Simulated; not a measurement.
# Ni2SnV, PBE: a self-consistent calculation at fixed positions

Program: an electronic-structure code (development build), plane waves with its own PAW datasets. The cell is strained, with displaced atoms. It was generated, and needn't be a real material.

## Input

Lengths are in Å, energies in eV and positions fractional. Keys for the starting density, mixing and convergence are left out.

```yaml
crystal:
  lattice:
    - [-0.024799, 3.151838, 3.095782]
    - [3.108689, 0.010482, 3.060501]
    - [3.094403, 3.102271, 0.024768]
  atoms:
    - { symbol: Ni, position: [0.235814, 0.256381, 0.260511] }
    - { symbol: Ni, position: [0.750067, 0.756403, 0.732566] }
    - { symbol: Sn, position: [0.008944, 0.997427, 0.006979] }
    - { symbol: V, position: [0.512021, 0.502988, 0.493676] }
kpoints:
  mp_grid: { grid: [5, 5, 5], shift: [0.0, 0.5, 0.0] }
magnetization:
  spin_polarized: false
scf:
  occupations: { method: cold, width: 0.0699 }
  lower_state_search: "off"
hamiltonian:
  pseudopotentials: { kind: paw }
  xc: pbe
basis:
  ecutwfc: 420
```

## Result

- Free energy: -20616.2921 eV per cell, -5154.0730 eV per atom (its zero depends on the PAW datasets)
- Energy extrapolated to zero smearing: -20616.2921 eV per cell
- Valence electrons: 63
- k-points at the start of the run: 63
- Spin: not polarised

Electrons near each atom are the smooth valence density's integral over a sphere (radii in Å: Ni 1.38, Sn 1.40, V 1.40). The spheres may overlap, only waves up to 11 Å⁻¹ are summed, and the values aren't ionic charges.

| Atom | Electrons |
|---|---|
| Ni 1 | 17.71 |
| Ni 2 | 17.72 |
| Sn 3 | 12.40 |
| V 4 | 11.96 |

Long-wave Fourier components of the smooth valence density, as the integral over the cell of the density times exp(-iG·r), in electrons:

| h k l | d, Å | Re | Im |
|---|---|---|---|
| 1 0 0 | 3.622 | 1.38 | 0.24 |
| 1 1 1 | 3.584 | 1.28 | -0.24 |
| 0 1 0 | 3.567 | 0.03 | 0.33 |
| 0 0 1 | 3.546 | -2.56 | -0.83 |
| 1 0 1 | 3.121 | -10.8 | -3.01 |
| 0 1 1 | 3.114 | -10.7 | 0.46 |
| 1 1 0 | 3.065 | -10.9 | -1.26 |
| 1 -1 0 | 2.218 | 34.9 | 1.13 |
| 2 1 1 | 2.208 | 34.7 | -0.05 |
| 1 1 2 | 2.191 | 34.3 | 0.23 |
| 1 0 -1 | 2.188 | 34.3 | -0.29 |
| 1 2 1 | 2.181 | 34.4 | -1.17 |
| 0 1 -1 | 2.166 | 34.1 | -1.39 |
| 2 0 1 | 1.896 | -0.52 | -0.16 |

This state isn't known to be the ground state. Spin polarisation was switched off, and a magnetic state may lie much lower.
